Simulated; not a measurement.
# Ta2La2Cs2S6, PBE: a self-consistent calculation at fixed positions

Program: an electronic-structure code (development build), plane waves with its own PAW datasets. The cell is a slab in vacuum. It was generated, and needn't be a real material.

## Input

Lengths are in Å, energies in eV and positions fractional. Keys for the starting density, mixing and convergence are left out.

```yaml
crystal:
  lattice:
    - [7.671439, 0.0, 0.0]
    - [1.107526, -4.320809, 0.0]
    - [0.0, 0.0, 23.49923776]
  atoms:
    - { symbol: Ta, position: [0.094107, 0.390857, 0.54804945] }
    - { symbol: Ta, position: [0.904227, 0.554924, 0.31100117] }
    - { symbol: La, position: [0.008058, 0.995551, 0.66827241] }
    - { symbol: La, position: [0.024312, 0.944674, 0.43657392] }
    - { symbol: Cs, position: [0.535117, 0.689691, 0.55111394] }
    - { symbol: Cs, position: [0.49841, 0.269139, 0.31474207] }
    - { symbol: S, position: [0.2637, 0.328666, 0.64520472] }
    - { symbol: S, position: [0.749384, 0.594181, 0.41612376] }
    - { symbol: S, position: [0.732926, 0.570928, 0.68899883] }
    - { symbol: S, position: [0.262099, 0.379005, 0.46059153] }
    - { symbol: S, position: [0.881683, 0.019975, 0.55402976] }
    - { symbol: S, position: [0.119423, 0.937578, 0.31884092] }
kpoints:
  mp_grid: { grid: [3, 4, 1], shift: [0.5, 0.5, 0.0] }
magnetization:
  spin_polarized: false
scf:
  occupations: { method: fermi_dirac }
hamiltonian:
  pseudopotentials: { kind: paw }
  xc: pbe
basis:
  ecutwfc: 420
```

## Result

- Free energy: -49126.9579 eV per cell, -4093.9132 eV per atom (its zero depends on the PAW datasets)
- Energy extrapolated to zero smearing: -49126.7461 eV per cell
- Valence electrons: 102
- k-points at the start of the run: 6
- Spin: not polarised

Electrons near each atom are the smooth valence density's integral over a sphere (radii in Å: Ta 1.40, La 1.40, Cs 1.40, S 1.32). The spheres may overlap, only waves up to 11 Å⁻¹ are summed, and the values aren't ionic charges.

| Atom | Electrons |
|---|---|
| Ta 1 | 10.96 |
| Ta 2 | 10.77 |
| La 3 | 8.15 |
| La 4 | 8.22 |
| Cs 5 | 6.70 |
| Cs 6 | 6.68 |
| S 7 | 5.26 |
| S 8 | 5.20 |
| S 9 | 5.12 |
| S 10 | 5.39 |
| S 11 | 5.32 |
| S 12 | 5.23 |

Long-wave Fourier components of the smooth valence density, as its integral over the cell times exp(-iG·r), in electrons:

| h k l | d, Å | Re | Im |
|---|---|---|---|
| 0 0 1 | 23.499 | -68.9 | -5.76 |
| 0 0 2 | 11.750 | 7.07 | 0.14 |
| 0 0 3 | 7.833 | 20.4 | 10.4 |
| 1 0 0 | 7.431 | 28.5 | 0.12 |
| 1 0 1 | 7.085 | -16.6 | 3.08 |
| 1 0 -1 | 7.085 | -22.7 | 3.88 |
| 1 0 2 | 6.280 | -2.09 | -8.42 |
| 1 0 -2 | 6.280 | 7.33 | -8.50 |
| 0 0 4 | 5.875 | -2.21 | -11.6 |
| 1 0 3 | 5.391 | 9.42 | 6.87 |
| 1 0 -3 | 5.391 | 2.26 | 6.67 |
| 0 0 5 | 4.700 | -19.3 | 2.96 |
| 1 0 4 | 4.609 | -1.05 | 0.47 |
| 1 0 -4 | 4.609 | -1.64 | -1.69 |

This state isn't known to be the ground state.
